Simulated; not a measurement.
# Au3Tb3Mg3, a composed functional: a self-consistent calculation at fixed positions

Program: an electronic-structure code (development build), plane waves with its own PAW datasets. The cell is a known structure type with other elements put in, then strained and with its atoms displaced. It was generated, and needn't be a real material.

## Input

Lengths are in Å, energies in eV and positions fractional. Keys for the starting density, mixing and convergence are left out.

```yaml
crystal:
  lattice:
    - [7.799006, 0.037752, -0.051223]
    - [-3.866809, 6.778361, 0.009779]
    - [-0.027595, -0.009848, 4.168967]
  atoms:
    - { symbol: Au, position: [0.386453, 0.702471, 0.580121] }
    - { symbol: Au, position: [0.703646, 0.361603, 0.507751] }
    - { symbol: Tb, position: [0.395436, 0.007163, 0.023933] }
    - { symbol: Tb, position: [0.636474, 0.572289, 0.084858] }
    - { symbol: Tb, position: [0.020282, 0.370547, 0.996804] }
    - { symbol: Au, position: [0.077926, 0.041643, 0.983998] }
    - { symbol: Mg, position: [0.801791, 0.037548, 0.530962] }
    - { symbol: Mg, position: [0.303331, 0.307628, 0.595278] }
    - { symbol: Mg, position: [0.011201, 0.730623, 0.47724] }
kpoints:
  mp_grid: { grid: [3, 3, 4], shift: [0.0, 0.5, 0.0] }
magnetization:
  spin_polarized: false
scf:
  occupations: { method: fermi_dirac }
  lower_state_search: "off"
hamiltonian:
  pseudopotentials: { kind: paw }
  xc:
    exchange: { pbe: { weight: 1.0, kappa: 0.467, mu: 0.2176 } }
    correlation: pbesol
basis:
  ecutwfc: 420
```

## Result

- Free energy: -75006.3015 eV per cell, -8334.0335 eV per atom (its zero depends on the PAW datasets)
- Energy extrapolated to zero smearing: -75005.0092 eV per cell
- Valence electrons: 144
- k-points at the start of the run: 19
- Spin: not polarised

Electrons near each atom are the smooth valence density's integral over a sphere (radii in Å: Au 1.40, Tb 1.40, Mg 1.40). The spheres may overlap, only waves up to 11 Å⁻¹ are summed, and the values aren't ionic charges.

| Atom | Electrons |
|---|---|
| Au 1 | 17.82 |
| Au 2 | 17.97 |
| Tb 3 | 16.91 |
| Tb 4 | 16.94 |
| Tb 5 | 16.90 |
| Au 6 | 18.01 |
| Mg 7 | 8.93 |
| Mg 8 | 9.13 |
| Mg 9 | 8.97 |

Long-wave Fourier components of the smooth valence density, as its integral over the cell times exp(-iG·r), in electrons:

| h k l | d, Å | Re | Im |
|---|---|---|---|
| 0 1 0 | 6.797 | -4.92 | -8.40 |
| 1 0 0 | 6.793 | -1.40 | -3.20 |
| 1 -1 0 | 6.736 | 1.35 | -6.05 |
| 0 0 1 | 4.169 | 5.10 | 5.19 |
| 1 1 0 | 3.934 | 14.7 | -33.4 |
| 1 -2 0 | 3.902 | 4.20 | -2.10 |
| 2 -1 0 | 3.899 | 17.4 | 7.29 |
| 1 0 -1 | 3.575 | 1.25 | -13.4 |
| 0 1 -1 | 3.561 | 11.5 | -12.3 |
| 1 -1 -1 | 3.559 | 24.2 | -3.23 |
| 0 1 1 | 3.546 | 17.7 | -6.56 |
| 1 0 1 | 3.531 | 22.6 | -12.7 |
| 1 -1 1 | 3.530 | 0.40 | -6.67 |
| 0 2 0 | 3.398 | 11.9 | 0.26 |

This state isn't known to be the ground state.
